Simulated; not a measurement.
# Bi2Fe2O6, PBE +U: a self-consistent calculation at fixed positions

Program: an electronic-structure code (development build), plane waves with its own PAW datasets. The cell matches entry 2102916 of the Crystallography Open Database, at 0.965 times its volume per atom.

## Input

Lengths are in Å, energies in eV and positions fractional. Keys for the starting density, mixing and convergence are left out.

```yaml
crystal:
  lattice:
    - [2.76869569, 1.59851006, 4.59614867]
    - [-2.76869569, 1.59851006, 4.59614867]
    - [0.0, -3.19701023, 4.59614867]
  atoms:
    - { symbol: Bi, position: [0.0, 0.0, 0.0] }
    - { symbol: Bi, position: [0.5, 0.5, 0.5] }
    - { symbol: Fe, position: [0.22182, 0.22182, 0.22182] }
    - { symbol: Fe, position: [0.72182, 0.72182, 0.72182] }
    - { symbol: O, position: [0.40214, 0.52234, 0.93644] }
    - { symbol: O, position: [0.93644, 0.40214, 0.52234] }
    - { symbol: O, position: [0.52234, 0.93644, 0.40214] }
    - { symbol: O, position: [0.43644, 0.02234, 0.90214] }
    - { symbol: O, position: [0.02234, 0.90214, 0.43644] }
    - { symbol: O, position: [0.90214, 0.43644, 0.02234] }
kpoints:
  mp_grid: { grid: [4, 4, 4], shift: [0.5, 0.5, 0.5] }
magnetization:
  spin_polarized: true
scf:
  occupations: { method: fermi_dirac }
hamiltonian:
  pseudopotentials: { kind: paw }
  xc: pbe
  hubbard:
    projectors: all-electron-ortho-atomic
    sites: [{ species: Fe, l: d, u: 7.21, j: 0.54 }]
basis:
  ecutwfc: 420
```

## Result

- Free energy: -37150.6167 eV per cell, -3715.0617 eV per atom (its zero depends on the PAW datasets)
- Energy extrapolated to zero smearing: -37150.6167 eV per cell
- Valence electrons: 98
- k-points at the start of the run: 32 (the crystal's symmetry wasn't imposed)
- Spin: collinear
- Total spin moment of the cell: about 0.0 μB

Electrons near each atom are the smooth valence density's integral over a sphere (radii in Å: Bi 1.40, Fe 1.40, O 0.95). The spheres may overlap, only waves up to 11 Å⁻¹ are summed, and the values aren't ionic charges. The spin moments are the program's own, from other spheres that don't overlap.

| Atom | Electrons | Spin moment, μB |
|---|---|---|
| Bi 1 | 12.68 | 0.00 |
| Bi 2 | 12.68 | 0.00 |
| Fe 3 | 15.92 | 3.87 |
| Fe 4 | 15.92 | -3.87 |
| O 5 | 5.72 | 0.04 |
| O 6 | 5.72 | 0.04 |
| O 7 | 5.72 | 0.04 |
| O 8 | 5.72 | -0.04 |
| O 9 | 5.72 | -0.04 |
| O 10 | 5.72 | -0.04 |

Long-wave Fourier components of the smooth valence density, as its integral over the cell times exp(-iG·r), in electrons:

| h k l | d, Å | Re | Im |
|---|---|---|---|
| 1 1 0 | 3.937 | -10.1 | -15.4 |
| 0 1 1 | 3.937 | -10.1 | -15.4 |
| 1 0 1 | 3.937 | -10.1 | -15.4 |
| 1 2 1 | 2.799 | 26.2 | 7.94 |
| 2 1 1 | 2.799 | 26.2 | 7.94 |
| 1 1 2 | 2.799 | 26.2 | 7.94 |
| 1 -1 0 | 2.769 | 26.1 | 0.00 |
| 0 1 -1 | 2.769 | 26.1 | 0.00 |
| 1 0 -1 | 2.769 | 26.1 | 0.00 |
| 1 2 0 | 2.372 | -8.13 | 6.74 |
| 2 1 0 | 2.372 | 8.13 | -6.74 |
| 0 2 1 | 2.372 | 8.13 | -6.74 |
| 2 0 1 | 2.372 | -8.13 | 6.74 |
| 1 0 2 | 2.372 | 8.13 | -6.74 |

This state isn't known to be the ground state.
